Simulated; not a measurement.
# Ge4Mn4Ca2, a composed functional: a self-consistent calculation at fixed positions

Program: an electronic-structure code (development build), plane waves with its own PAW datasets. The cell is strained, with displaced atoms. It was generated, and needn't be a real material.

## Input

Lengths are in Å, energies in eV and positions fractional. Keys for the starting density, mixing and convergence are left out.

```yaml
crystal:
  lattice:
    - [-0.015467, 8.514794, 0.018203]
    - [4.304348, -0.007734, -0.004172]
    - [2.15375, 2.112959, -5.591404]
  atoms:
    - { symbol: Ge, position: [0.172463, 0.379364, 0.245645] }
    - { symbol: Ge, position: [0.690789, 0.381134, 0.271193] }
    - { symbol: Ge, position: [0.329091, 0.608882, 0.760382] }
    - { symbol: Ge, position: [0.825938, 0.64731, 0.758491] }
    - { symbol: Mn, position: [0.351511, 0.263937, 0.531226] }
    - { symbol: Mn, position: [0.883848, 0.260528, 0.494203] }
    - { symbol: Mn, position: [0.116112, 0.737788, 0.541476] }
    - { symbol: Mn, position: [0.637453, 0.772719, 0.468935] }
    - { symbol: Ca, position: [0.990401, 0.970011, 0.021794] }
    - { symbol: Ca, position: [0.463832, 0.001249, 0.027894] }
kpoints:
  mp_grid: { grid: [3, 5, 3], shift: [0.5, 0.5, 0.5] }
magnetization:
  spin_polarized: false
scf:
  occupations: { method: fermi_dirac, width: 0.1248 }
  lower_state_search: "off"
hamiltonian:
  pseudopotentials: { kind: paw }
  xc: { exchange: r2scan, correlation: pbe }
basis:
  ecutwfc: 500
```

## Result

- Free energy: -36463.2213 eV per cell, -3646.3221 eV per atom (its zero depends on the PAW datasets)
- Energy extrapolated to zero smearing: -36462.8682 eV per cell
- Valence electrons: 136
- k-points at the start of the run: 23
- Spin: not polarised

Electrons near each atom are the smooth valence density's integral over a sphere (radii in Å: Ge 1.40, Mn 1.40, Ca 1.40). The spheres may overlap, only waves up to 11 Å⁻¹ are summed, and the values aren't ionic charges.

| Atom | Electrons |
|---|---|
| Ge 1 | 13.06 |
| Ge 2 | 13.08 |
| Ge 3 | 13.10 |
| Ge 4 | 13.02 |
| Mn 5 | 14.24 |
| Mn 6 | 14.39 |
| Mn 7 | 14.33 |
| Mn 8 | 14.34 |
| Ca 9 | 8.35 |
| Ca 10 | 8.33 |

Long-wave Fourier components of the smooth valence density, as its integral over the cell times exp(-iG·r), in electrons:

| h k l | d, Å | Re | Im |
|---|---|---|---|
| 1 0 0 | 7.969 | 4.87 | -1.32 |
| 1 0 1 | 5.599 | 4.49 | -1.94 |
| 0 0 1 | 5.594 | -36.5 | 0.53 |
| 0 1 1 | 4.020 | -15.5 | 1.47 |
| 0 1 0 | 4.015 | -19.2 | 1.87 |
| 2 0 0 | 3.985 | -16.8 | 5.14 |
| 2 0 1 | 3.973 | -19.9 | 5.47 |
| 1 0 -1 | 3.968 | -8.28 | -3.56 |
| 1 -1 0 | 3.789 | 2.68 | 1.66 |
| 1 1 1 | 3.780 | -6.35 | 1.84 |
| 1 -1 -1 | 3.424 | -4.30 | -5.78 |
| 1 1 0 | 3.411 | -5.36 | 2.71 |
| 2 -1 0 | 3.032 | 7.84 | -2.73 |
| 2 1 1 | 3.021 | 7.07 | 0.33 |

This state isn't known to be the ground state.
